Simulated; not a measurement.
# Mo6Pb2, a composed functional: a self-consistent calculation at fixed positions

Program: an electronic-structure code (development build), plane waves with its own PAW datasets. The cell is a known structure type with other elements put in, then strained and with its atoms displaced. It was generated, and needn't be a real material.

## Input

Lengths are in Å, energies in eV and positions fractional. Keys for the starting density, mixing and convergence are left out.

```yaml
crystal:
  lattice:
    - [5.162299, -0.001868, 0.002392]
    - [-0.001868, 5.166205, 0.003519]
    - [0.002392, 0.003519, 5.172387]
  atoms:
    - { symbol: Mo, position: [0.25878, 0.028885, 0.491686] }
    - { symbol: Mo, position: [0.505324, 0.772904, 0.983647] }
    - { symbol: Mo, position: [0.755766, 0.98791, 0.466664] }
    - { symbol: Mo, position: [0.465653, 0.287758, 0.017284] }
    - { symbol: Mo, position: [0.97014, 0.529998, 0.746529] }
    - { symbol: Mo, position: [0.986246, 0.457766, 0.279875] }
    - { symbol: Pb, position: [0.99449, 0.004902, 0.972691] }
    - { symbol: Pb, position: [0.536151, 0.479936, 0.511819] }
kpoints:
  mp_grid: { grid: [4, 4, 4], shift: [0.5, 0.0, 0.0] }
magnetization:
  spin_polarized: false
scf:
  occupations: { method: fermi_dirac, width: 0.0652 }
  lower_state_search: "off"
hamiltonian:
  pseudopotentials: { kind: paw }
  xc: { exchange: r2scan, correlation: pbesol }
basis:
  ecutwfc: 500
```

## Result

- Free energy: -53714.3996 eV per cell, -6714.3000 eV per atom (its zero depends on the PAW datasets)
- Energy extrapolated to zero smearing: -53714.3603 eV per cell
- Valence electrons: 112
- k-points at the start of the run: 32
- Spin: not polarised

Electrons near each atom are the smooth valence density's integral over a sphere (radii in Å: Mo 1.40, Pb 1.40). The spheres may overlap, only waves up to 11 Å⁻¹ are summed, and the values aren't ionic charges.

| Atom | Electrons |
|---|---|
| Mo 1 | 12.74 |
| Mo 2 | 12.72 |
| Mo 3 | 12.81 |
| Mo 4 | 12.77 |
| Mo 5 | 12.87 |
| Mo 6 | 12.84 |
| Pb 7 | 12.49 |
| Pb 8 | 12.60 |

Long-wave Fourier components of the smooth valence density, as its integral over the cell times exp(-iG·r), in electrons:

| h k l | d, Å | Re | Im |
|---|---|---|---|
| 0 0 1 | 5.172 | -2.37 | -0.11 |
| 0 1 0 | 5.166 | -0.58 | -3.56 |
| 1 0 0 | 5.162 | 0.09 | 3.92 |
| 0 1 1 | 3.658 | -5.27 | 0.94 |
| 1 0 1 | 3.655 | -2.34 | -2.47 |
| 1 -1 0 | 3.653 | 4.95 | -3.38 |
| 0 1 -1 | 3.653 | 6.55 | 3.93 |
| 1 0 -1 | 3.652 | -2.46 | -4.32 |
| 1 1 0 | 3.650 | -4.04 | -3.67 |
| 1 1 1 | 2.985 | 2.71 | 2.58 |
| 1 -1 -1 | 2.984 | -1.28 | 2.35 |
| 1 -1 1 | 2.983 | 6.65 | 5.13 |
| 1 1 -1 | 2.980 | 2.18 | 0.14 |
| 0 0 2 | 2.586 | 24.8 | 6.57 |

This state isn't known to be the ground state.
